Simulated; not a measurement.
# BaCrO3, a composed functional: a self-consistent calculation at fixed positions

Program: an electronic-structure code (development build), plane waves with its own PAW datasets. The cell is a known structure type with other elements put in, at an estimated volume. It was generated, and needn't be a real material.

## Input

Lengths are in Å, energies in eV and positions fractional. Keys for the starting density, mixing and convergence are left out.

```yaml
crystal:
  lattice:
    - [3.91071895, 0.0, 0.0]
    - [0.0, 3.91071895, 0.0]
    - [0.0, 0.0, 4.80811854]
  atoms:
    - { symbol: Ba, position: [0.0, 0.0, 0.0] }
    - { symbol: Cr, position: [0.5, 0.5, 0.5668], spin: 3.0 }
    - { symbol: O, position: [0.5, 0.5, 0.2102] }
    - { symbol: O, position: [0.5, 0.0, 0.6889] }
    - { symbol: O, position: [0.0, 0.5, 0.6889] }
kpoints:
  mp_grid: { grid: [3, 3, 2], shift: [0, 0, 0] }
magnetization:
  spin_polarized: true
scf:
  occupations: { method: cold, width: 0.0498 }
hamiltonian:
  pseudopotentials: { kind: paw }
  xc:
    exchange: pbe
    correlation: pbe
    exx: { coeff: 0.315, omega: 0.147 }
basis:
  ecutwfc: 420
```

## Result

The hybrid ran on the mesh above. Its free energy and density were then corrected to a 5×5×4 mesh, by adding the change that a PBE run showed between the two meshes.

- Free energy: -11036.5689 eV per cell, -2207.3138 eV per atom (its zero depends on the PAW datasets)
- Valence electrons: 42
- Spin: collinear
- Total spin moment of the cell: about 2.0 μB

Electrons near each atom are the smooth valence density's integral over a sphere (radii in Å: Ba 1.40, Cr 1.40, O 0.95). The spheres may overlap, only waves up to 11 Å⁻¹ are summed, and the values aren't ionic charges. The spin moments are the program's own, from other spheres that don't overlap.

| Atom | Electrons | Spin moment, μB |
|---|---|---|
| Ba 1 | 7.51 | 0.00 |
| Cr 2 | 13.97 | 1.70 |
| O 3 | 5.69 | -0.12 |
| O 4 | 5.73 | -0.03 |
| O 5 | 5.73 | -0.03 |

Long-wave Fourier components of the smooth valence density, as the integral over the cell of the density times exp(-iG·r), in electrons:

| h k l | d, Å | Re | Im |
|---|---|---|---|
| 0 0 1 | 4.808 | -6.94 | 9.58 |
| 0 1 0 | 3.911 | -10.4 | 0.00 |
| 1 0 0 | 3.911 | -10.4 | 0.00 |
| 0 1 1 | 3.034 | 10.9 | 0.73 |
| 0 1 -1 | 3.034 | 10.9 | -0.73 |
| 1 0 1 | 3.034 | 10.9 | 0.73 |
| 1 0 -1 | 3.034 | 10.9 | -0.73 |
| 1 1 0 | 2.765 | 7.26 | 0.00 |
| 1 -1 0 | 2.765 | 7.12 | 0.00 |
| 0 0 2 | 2.404 | -1.54 | -12.9 |
| 1 1 1 | 2.397 | -1.35 | -7.59 |
| 1 1 -1 | 2.397 | -1.35 | 7.59 |
| 1 -1 1 | 2.397 | -1.34 | -7.56 |
| 1 -1 -1 | 2.397 | -1.34 | 7.56 |

This state isn't known to be the ground state. The atoms' spin moments are those before the correction to the finer mesh. A hybrid can settle in a wrong state on a partly filled d or f shell, so these values are doubtful.
